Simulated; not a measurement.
# BiSbZr, BLYP: a self-consistent calculation at fixed positions

Program: an electronic-structure code (development build), plane waves with its own PAW datasets. The cell is a known structure type with other elements put in, then strained and with its atoms displaced. It was generated, and needn't be a real material.

## Input

Lengths are in Å, energies in eV and positions fractional. Keys for the starting density, mixing and convergence are left out.

```yaml
crystal:
  lattice:
    - [0.025764, 3.481058, 3.508602]
    - [3.451806, -0.006517, 3.540884]
    - [3.417578, 3.479111, 0.027711]
  atoms:
    - { symbol: Bi, position: [0.513622, 0.468098, 0.489041] }
    - { symbol: Sb, position: [0.981426, 0.984727, 0.035095] }
    - { symbol: Zr, position: [0.253339, 0.266042, 0.231942] }
kpoints:
  mp_grid: { grid: [5, 5, 5], shift: [0.0, 0.0, 0.5] }
magnetization:
  spin_polarized: false
scf:
  occupations: { method: cold, width: 0.1168 }
  lower_state_search: "off"
hamiltonian:
  pseudopotentials: { kind: paw }
  xc: blyp
basis:
  ecutwfc: 420
```

## Result

- Free energy: -23122.7514 eV per cell, -7707.5838 eV per atom (its zero depends on the PAW datasets)
- Energy extrapolated to zero smearing: -23122.7522 eV per cell
- Valence electrons: 42
- k-points at the start of the run: 63
- Spin: not polarised

Electrons near each atom are the smooth valence density's integral over a sphere (radii in Å: Bi 1.40, Sb 1.40, Zr 1.40). The spheres may overlap, only waves up to 11 Å⁻¹ are summed, and the values aren't ionic charges.

| Atom | Electrons |
|---|---|
| Bi 1 | 13.04 |
| Sb 2 | 13.25 |
| Zr 3 | 10.10 |

Long-wave Fourier components of the smooth valence density, as its integral over the cell times exp(-iG·r), in electrons:

| h k l | d, Å | Re | Im |
|---|---|---|---|
| 0 1 0 | 4.037 | 0.01 | -8.79 |
| 1 1 1 | 4.027 | 0.93 | 5.87 |
| 1 0 0 | 3.987 | 0.48 | -5.64 |
| 0 0 1 | 3.984 | 1.36 | -10.8 |
| 1 1 0 | 3.510 | 12.1 | 4.07 |
| 1 0 1 | 3.483 | 12.2 | -1.85 |
| 0 1 1 | 3.421 | 11.7 | 1.10 |
| 0 1 -1 | 2.474 | 17.8 | 2.14 |
| 1 2 1 | 2.472 | 17.7 | 2.47 |
| 2 1 1 | 2.471 | 18.0 | 1.27 |
| 1 -1 0 | 2.444 | 17.7 | -1.21 |
| 1 1 2 | 2.438 | 17.5 | 0.33 |
| 1 0 -1 | 2.429 | 17.3 | 0.88 |
| 1 2 0 | 2.122 | 2.14 | 3.82 |

This state isn't known to be the ground state.
